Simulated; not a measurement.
# O2Na5SIn, a composed functional: a self-consistent calculation at fixed positions

Program: an electronic-structure code (development build), plane waves with its own PAW datasets. The cell is a known structure type with other elements put in, at an estimated volume. It was generated, and needn't be a real material.

## Input

Lengths are in Å, energies in eV and positions fractional. Keys for the starting density, mixing and convergence are left out.

```yaml
crystal:
  lattice:
    - [4.773789, 0.0, 0.0]
    - [0.0, 4.773789, 0.0]
    - [0.0, 0.0, 8.482372]
  atoms:
    - { symbol: O, position: [0.0, 0.0, 0.2191] }
    - { symbol: O, position: [0.0, 0.0, 0.7809] }
    - { symbol: Na, position: [0.0, 0.5, 0.2575] }
    - { symbol: Na, position: [0.5, 0.0, 0.2575] }
    - { symbol: Na, position: [0.0, 0.5, 0.7425] }
    - { symbol: Na, position: [0.5, 0.0, 0.7425] }
    - { symbol: S, position: [0.5, 0.5, 0.5] }
    - { symbol: Na, position: [0.0, 0.0, 0.5] }
    - { symbol: In, position: [0.0, 0.0, 0.0] }
kpoints:
  mp_grid: { grid: [4, 4, 2], shift: [0.0, 0.0, 0.5] }
magnetization:
  spin_polarized: false
scf:
  occupations: { method: fermi_dirac }
  lower_state_search: "off"
hamiltonian:
  pseudopotentials: { kind: paw }
  xc: { exchange: r2scan, correlation: pbe }
basis:
  ecutwfc: 500
```

## Result

- Free energy: -15101.9962 eV per cell, -1677.9996 eV per atom (its zero depends on the PAW datasets)
- Energy extrapolated to zero smearing: -15101.9707 eV per cell
- Valence electrons: 76
- k-points at the start of the run: 6
- Spin: not polarised

Electrons near each atom are the smooth valence density's integral over a sphere (radii in Å: O 0.95, Na 1.40, S 1.32, In 1.40). The spheres may overlap, only waves up to 11 Å⁻¹ are summed, and the values aren't ionic charges.

| Atom | Electrons |
|---|---|
| O 1 | 5.75 |
| O 2 | 5.75 |
| Na 3 | 8.28 |
| Na 4 | 8.28 |
| Na 5 | 8.28 |
| Na 6 | 8.28 |
| S 7 | 5.23 |
| Na 8 | 8.24 |
| In 9 | 12.06 |

Long-wave Fourier components of the smooth valence density, as its integral over the cell times exp(-iG·r), in electrons:

| h k l | d, Å | Re | Im |
|---|---|---|---|
| 0 0 1 | 8.482 | -1.43 | 0.00 |
| 0 1 0 | 4.774 | 24.1 | 0.00 |
| 1 0 0 | 4.774 | 24.1 | 0.00 |
| 0 0 2 | 4.241 | -18.5 | 0.00 |
| 0 1 1 | 4.160 | 8.11 | 0.00 |
| 0 1 -1 | 4.160 | 8.11 | 0.00 |
| 1 0 1 | 4.160 | 8.11 | 0.00 |
| 1 0 -1 | 4.160 | 8.11 | 0.00 |
| 1 1 0 | 3.376 | 0.48 | 0.00 |
| 1 -1 0 | 3.376 | 0.48 | 0.00 |
| 0 1 2 | 3.171 | 2.70 | 0.00 |
| 0 1 -2 | 3.171 | 2.70 | 0.00 |
| 1 0 2 | 3.171 | 2.70 | 0.00 |
| 1 0 -2 | 3.171 | 2.70 | 0.00 |

This state isn't known to be the ground state.
